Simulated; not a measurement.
# Os4Th2, a composed functional: a self-consistent calculation at fixed positions

Program: an electronic-structure code (development build), plane waves with its own PAW datasets. The cell is a known structure type with other elements put in, at an estimated volume. It was generated, and needn't be a real material.

## Input

Lengths are in Å, energies in eV and positions fractional. Keys for the starting density, mixing and convergence are left out.

```yaml
crystal:
  lattice:
    - [0.0, 3.881167, 3.881167]
    - [3.881167, 0.0, 3.881167]
    - [3.881167, 3.881167, 0.0]
  atoms:
    - { symbol: Os, position: [0.625, 0.625, 0.625] }
    - { symbol: Os, position: [0.125, 0.625, 0.625] }
    - { symbol: Os, position: [0.625, 0.625, 0.125] }
    - { symbol: Os, position: [0.625, 0.125, 0.625] }
    - { symbol: Th, position: [0.0, 0.0, 0.0] }
    - { symbol: Th, position: [0.25, 0.25, 0.25] }
kpoints:
  mp_grid: { grid: [2, 2, 2], shift: [0, 0, 0] }
magnetization:
  spin_polarized: false
scf:
  occupations: { method: fermi_dirac }
hamiltonian:
  pseudopotentials: { kind: paw }
  xc:
    exchange: pbe
    correlation: pbe
    exx: { coeff: 0.305, omega: 0.221 }
basis:
  ecutwfc: 420
```

## Result

The hybrid ran on the mesh above. Its free energy and density were then corrected to a 4×4×4 mesh, by adding the change that a PBE run showed between the two meshes.

- Free energy: -72018.7119 eV per cell, -12003.1186 eV per atom (its zero depends on the PAW datasets)
- Valence electrons: 88
- k-points at the start of the run: 3
- Spin: not polarised

Electrons near each atom are the smooth valence density's integral over a sphere (radii in Å: Os 1.40, Th 1.40). The spheres may overlap, only waves up to 11 Å⁻¹ are summed, and the values aren't ionic charges.

| Atom | Electrons |
|---|---|
| Os 1 | 14.92 |
| Os 2 | 14.92 |
| Os 3 | 14.92 |
| Os 4 | 14.92 |
| Th 5 | 8.59 |
| Th 6 | 8.59 |

Long-wave Fourier components of the smooth valence density, as its integral over the cell times exp(-iG·r), in electrons:

| h k l | d, Å | Re | Im |
|---|---|---|---|
| 0 0 1 | 4.482 | -10.4 | 10.4 |
| 0 1 0 | 4.482 | -10.4 | 10.4 |
| 1 0 0 | 4.482 | -10.4 | 10.4 |
| 1 1 1 | 4.482 | -10.4 | -10.4 |
| 0 1 -1 | 2.744 | 5.96 | 0.00 |
| 1 0 -1 | 2.744 | 5.96 | 0.00 |
| 1 1 2 | 2.744 | 5.96 | 0.00 |
| 1 2 1 | 2.744 | 5.96 | 0.00 |
| 1 -1 0 | 2.744 | 5.96 | 0.00 |
| 2 1 1 | 2.744 | 5.96 | 0.00 |
| 0 1 2 | 2.340 | 11.3 | 11.3 |
| 0 2 1 | 2.340 | 11.3 | 11.3 |
| 1 0 2 | 2.340 | 11.3 | 11.3 |
| 1 1 -1 | 2.340 | 11.3 | -11.3 |

This state isn't known to be the ground state.
